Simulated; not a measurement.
# SnHg2Br6, PBE: a self-consistent calculation at fixed positions

Program: an electronic-structure code (development build), plane waves with its own PAW datasets. The cell is a known structure type with other elements put in, at an estimated volume. It was generated, and needn't be a real material.

## Input

Lengths are in Å, energies in eV and positions fractional. Keys for the starting density, mixing and convergence are left out.

```yaml
crystal:
  lattice:
    - [0.0, 4.952706, 4.952706]
    - [4.952706, 0.0, 4.952706]
    - [4.952706, 4.952706, 0.0]
  atoms:
    - { symbol: Sn, position: [0.5, 0.5, 0.5] }
    - { symbol: Hg, position: [0.75, 0.75, 0.75] }
    - { symbol: Hg, position: [0.25, 0.25, 0.25] }
    - { symbol: Br, position: [0.25833, 0.74167, 0.74167] }
    - { symbol: Br, position: [0.74167, 0.25833, 0.74167] }
    - { symbol: Br, position: [0.74167, 0.25833, 0.25833] }
    - { symbol: Br, position: [0.25833, 0.74167, 0.25833] }
    - { symbol: Br, position: [0.74167, 0.74167, 0.25833] }
    - { symbol: Br, position: [0.25833, 0.25833, 0.74167] }
kpoints:
  mp_grid: { grid: [3, 3, 3], shift: [0.0, 0.0, 0.0] }
magnetization:
  spin_polarized: false
scf:
  occupations: { method: gaussian, width: 0.0662 }
  lower_state_search: "off"
hamiltonian:
  pseudopotentials: { kind: paw }
  xc: pbe
basis:
  ecutwfc: 420
```

## Result

- Free energy: -50350.4981 eV per cell, -5594.4998 eV per atom (its zero depends on the PAW datasets)
- Energy extrapolated to zero smearing: -50350.4938 eV per cell
- Valence electrons: 96
- k-points at the start of the run: 4
- Spin: not polarised

Electrons near each atom are the smooth valence density's integral over a sphere (radii in Å: Sn 1.40, Hg 1.40, Br 1.40). The spheres may overlap, only waves up to 11 Å⁻¹ are summed, and the values aren't ionic charges.

| Atom | Electrons |
|---|---|
| Sn 1 | 12.87 |
| Hg 2 | 18.30 |
| Hg 3 | 18.30 |
| Br 4 | 6.17 |
| Br 5 | 6.17 |
| Br 6 | 6.17 |
| Br 7 | 6.17 |
| Br 8 | 6.17 |
| Br 9 | 6.17 |

Long-wave Fourier components of the smooth valence density, as its integral over the cell times exp(-iG·r), in electrons:

| h k l | d, Å | Re | Im |
|---|---|---|---|
| 0 0 1 | 5.719 | -13.3 | 0.00 |
| 0 1 0 | 5.719 | -13.3 | 0.00 |
| 1 0 0 | 5.719 | -13.3 | 0.00 |
| 1 1 1 | 5.719 | -13.3 | 0.00 |
| 0 1 1 | 4.953 | -11.9 | 0.00 |
| 1 0 1 | 4.953 | -11.9 | 0.00 |
| 1 1 0 | 4.953 | -11.9 | 0.00 |
| 0 1 -1 | 3.502 | 29.7 | 0.00 |
| 1 0 -1 | 3.502 | 29.7 | 0.00 |
| 1 1 2 | 3.502 | 29.7 | 0.00 |
| 1 -1 0 | 3.502 | 29.7 | 0.00 |
| 1 2 1 | 3.502 | 29.7 | 0.00 |
| 2 1 1 | 3.502 | 29.7 | 0.00 |
| 1 1 -1 | 2.987 | -7.77 | 0.00 |

This state isn't known to be the ground state.
